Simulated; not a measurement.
# Co3OsGa2, PBE: a self-consistent calculation at fixed positions

Program: an electronic-structure code (development build), plane waves with its own PAW datasets. The cell is a known structure type with other elements put in, then strained and with its atoms displaced. It was generated, and needn't be a real material.

## Input

Lengths are in Å, energies in eV and positions fractional. Keys for the starting density, mixing and convergence are left out.

```yaml
crystal:
  lattice:
    - [4.452864, 7.605464, -0.127638]
    - [-4.223244, 7.472892, -0.08651]
    - [-0.018961, -0.057, 3.931623]
  atoms:
    - { symbol: Co, position: [0.499758, 0.497822, 0.492144] }
    - { symbol: Co, position: [0.499546, 0.985749, 0.487714] }
    - { symbol: Co, position: [0.014665, 0.48289, 0.501888] }
    - { symbol: Os, position: [0.992167, 0.002942, 0.980394] }
    - { symbol: Ga, position: [0.342255, 0.331829, 0.99972] }
    - { symbol: Ga, position: [0.664306, 0.66289, 0.975422] }
kpoints:
  mp_grid: { grid: [3, 3, 5], shift: [0.5, 0.5, 0.0] }
magnetization:
  spin_polarized: false
scf:
  occupations: { method: fermi_dirac }
  lower_state_search: "off"
hamiltonian:
  pseudopotentials: { kind: paw }
  xc: pbe
basis:
  ecutwfc: 420
```

## Result

- Free energy: -34306.7560 eV per cell, -5717.7927 eV per atom (its zero depends on the PAW datasets)
- Energy extrapolated to zero smearing: -34306.0859 eV per cell
- Valence electrons: 93
- k-points at the start of the run: 23
- Spin: not polarised

Electrons near each atom are the smooth valence density's integral over a sphere (radii in Å: Co 1.39, Os 1.40, Ga 1.40). The spheres may overlap, only waves up to 11 Å⁻¹ are summed, and the values aren't ionic charges.

| Atom | Electrons |
|---|---|
| Co 1 | 15.79 |
| Co 2 | 15.79 |
| Co 3 | 15.76 |
| Os 4 | 14.05 |
| Ga 5 | 11.51 |
| Ga 6 | 11.50 |

Long-wave Fourier components of the smooth valence density, as its integral over the cell times exp(-iG·r), in electrons:

| h k l | d, Å | Re | Im |
|---|---|---|---|
| 1 0 0 | 7.617 | -14.4 | -0.57 |
| 1 1 0 | 7.534 | -12.6 | -0.99 |
| 0 1 0 | 7.420 | -13.7 | -0.97 |
| 2 1 0 | 4.405 | 18.6 | 2.70 |
| 1 -1 0 | 4.336 | 18.9 | 3.99 |
| 1 2 0 | 4.290 | 18.6 | -0.87 |
| 0 0 1 | 3.930 | -10.5 | 1.37 |
| 2 0 0 | 3.809 | 43.4 | -1.01 |
| 2 2 0 | 3.767 | 40.5 | 4.14 |
| 0 2 0 | 3.710 | 41.7 | 5.06 |
| 1 1 -1 | 3.526 | 13.5 | 0.91 |
| 1 0 -1 | 3.525 | 14.8 | -0.45 |
| 0 1 -1 | 3.482 | 15.0 | 0.02 |
| 0 1 1 | 3.464 | 12.7 | -0.09 |

This state isn't known to be the ground state.
